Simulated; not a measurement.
# B4COCl6, PBEsol: a self-consistent calculation at fixed positions

Program: an electronic-structure code (development build), plane waves with its own PAW datasets. The cell matches entry 7111137 of the Crystallography Open Database, at 1.034 times its volume per atom.

## Input

Lengths are in Å, energies in eV and positions fractional. Keys for the starting density, mixing and convergence are left out.

```yaml
crystal:
  lattice:
    - [5.637487, 3.254807, 2.557012]
    - [-5.637487, 3.254807, 2.557012]
    - [0.0, -6.509614, 2.557012]
  atoms:
    - { symbol: B, position: [0.3011, 0.301, 0.3011] }
    - { symbol: B, position: [0.3183, 0.3183, 0.0671] }
    - { symbol: B, position: [0.0671, 0.3183, 0.3183] }
    - { symbol: B, position: [0.3183, 0.0671, 0.3183] }
    - { symbol: C, position: [0.5047, 0.5046, 0.5047] }
    - { symbol: O, position: [0.6484, 0.6483, 0.6484] }
    - { symbol: Cl, position: [0.11823, 0.11824, 0.79823] }
    - { symbol: Cl, position: [0.79823, 0.11823, 0.11824] }
    - { symbol: Cl, position: [0.11824, 0.79823, 0.11823] }
    - { symbol: Cl, position: [0.5373, 0.5373, 0.0806] }
    - { symbol: Cl, position: [0.0806, 0.5373, 0.5373] }
    - { symbol: Cl, position: [0.5373, 0.0806, 0.5373] }
kpoints:
  mp_grid: { grid: [3, 3, 3], shift: [0.5, 0.5, 0.5] }
magnetization:
  spin_polarized: false
scf:
  occupations: { method: fermi_dirac }
  lower_state_search: "off"
hamiltonian:
  pseudopotentials: { kind: paw }
  xc: pbesol
basis:
  ecutwfc: 420
```

## Result

- Free energy: -7788.1049 eV per cell, -649.0087 eV per atom (its zero depends on the PAW datasets)
- Energy extrapolated to zero smearing: -7788.1049 eV per cell
- Valence electrons: 64
- k-points at the start of the run: 10
- Spin: not polarised

Electrons near each atom are the smooth valence density's integral over a sphere (radii in Å: B 1.15, C 1.06, O 0.95, Cl 1.28). The spheres may overlap, only waves up to 11 Å⁻¹ are summed, and the values aren't ionic charges.

| Atom | Electrons |
|---|---|
| B 1 | 3.68 |
| B 2 | 3.24 |
| B 3 | 3.24 |
| B 4 | 3.24 |
| C 5 | 5.14 |
| O 6 | 6.04 |
| Cl 7 | 6.31 |
| Cl 8 | 6.31 |
| Cl 9 | 6.31 |
| Cl 10 | 6.32 |
| Cl 11 | 6.32 |
| Cl 12 | 6.32 |

Long-wave Fourier components of the smooth valence density, as its integral over the cell times exp(-iG·r), in electrons:

| h k l | d, Å | Re | Im |
|---|---|---|---|
| 0 0 1 | 6.032 | -3.06 | -5.61 |
| 1 0 0 | 6.032 | -3.06 | -5.61 |
| 0 1 0 | 6.032 | -3.06 | -5.61 |
| 1 0 -1 | 5.638 | 8.94 | 0.00 |
| 1 -1 0 | 5.638 | 8.94 | -0.01 |
| 0 1 -1 | 5.638 | 8.94 | 0.01 |
| 1 1 -1 | 4.119 | 7.09 | 4.28 |
| 1 -1 -1 | 4.119 | 7.09 | -4.28 |
| 1 -1 1 | 4.119 | 7.09 | 4.29 |
| 1 1 0 | 3.570 | 1.58 | -0.58 |
| 0 1 1 | 3.570 | 1.58 | -0.58 |
| 1 0 1 | 3.570 | 1.58 | -0.58 |
| 2 0 -1 | 3.326 | -14.2 | 1.83 |
| 1 0 -2 | 3.326 | -14.2 | -1.83 |

This state isn't known to be the ground state.
